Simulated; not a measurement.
# Pr2Co2SiC, a composed functional: a self-consistent calculation at fixed positions

Program: an electronic-structure code (development build), plane waves with its own PAW datasets. The cell is strained, with displaced atoms. It was generated, and needn't be a real material.

## Input

Lengths are in Å, energies in eV and positions fractional. Keys for the starting density, mixing and convergence are left out.

```yaml
crystal:
  lattice:
    - [-1.922762, 3.052466, 4.313904]
    - [3.920001, 0.072852, -0.016326]
    - [2.033902, 3.193403, -4.360154]
  atoms:
    - { symbol: Pr, position: [0.305671, 0.819555, 0.685718] }
    - { symbol: Pr, position: [0.697681, 0.202526, 0.308056] }
    - { symbol: Co, position: [0.811807, 0.496625, 0.80232] }
    - { symbol: Co, position: [0.207203, 0.493827, 0.211816] }
    - { symbol: Si, position: [0.000612, 0.010325, 0.990092] }
    - { symbol: C, position: [0.496527, 0.481067, 0.512322] }
kpoints:
  mp_grid: { grid: [4, 5, 4], shift: [0.0, 0.0, 0.5] }
magnetization:
  spin_polarized: false
scf:
  occupations: { method: fermi_dirac }
  lower_state_search: "off"
hamiltonian:
  pseudopotentials: { kind: paw }
  xc: { exchange: { pbe: 0.83, rpbe: 0.17 }, correlation: pbe }
basis:
  ecutwfc: 420
```

## Result

- Free energy: -25015.7432 eV per cell, -4169.2905 eV per atom (its zero depends on the PAW datasets)
- Energy extrapolated to zero smearing: -25015.3111 eV per cell
- Valence electrons: 68
- k-points at the start of the run: 40
- Spin: not polarised

Electrons near each atom are the smooth valence density's integral over a sphere (radii in Å: Pr 1.40, Co 1.39, Si 1.40, C 1.06). The spheres may overlap, only waves up to 11 Å⁻¹ are summed, and the values aren't ionic charges.

| Atom | Electrons |
|---|---|
| Pr 1 | 10.50 |
| Pr 2 | 10.46 |
| Co 3 | 17.20 |
| Co 4 | 17.17 |
| Si 5 | 3.60 |
| C 6 | 3.87 |

Long-wave Fourier components of the smooth valence density, as its integral over the cell times exp(-iG·r), in electrons:

| h k l | d, Å | Re | Im |
|---|---|---|---|
| 0 0 1 | 5.100 | 0.74 | -0.07 |
| 1 0 0 | 5.027 | 2.82 | -0.61 |
| 1 0 -1 | 4.328 | 22.1 | 0.11 |
| 1 -1 -1 | 3.580 | -23.6 | 1.51 |
| 0 1 0 | 3.559 | -23.5 | -1.63 |
| 0 1 1 | 3.374 | -16.6 | 0.88 |
| 1 -1 0 | 3.266 | -16.9 | -0.17 |
| 1 0 1 | 3.121 | -5.37 | 2.26 |
| 1 -1 -2 | 2.681 | 3.90 | 0.22 |
| 1 1 0 | 2.642 | 1.84 | -0.08 |
| 1 0 -2 | 2.634 | 12.3 | -0.68 |
| 0 1 -1 | 2.608 | 2.77 | -0.72 |
| 2 -1 -1 | 2.605 | 1.22 | 1.07 |
| 2 0 -1 | 2.604 | 14.9 | -1.24 |

This state isn't known to be the ground state.
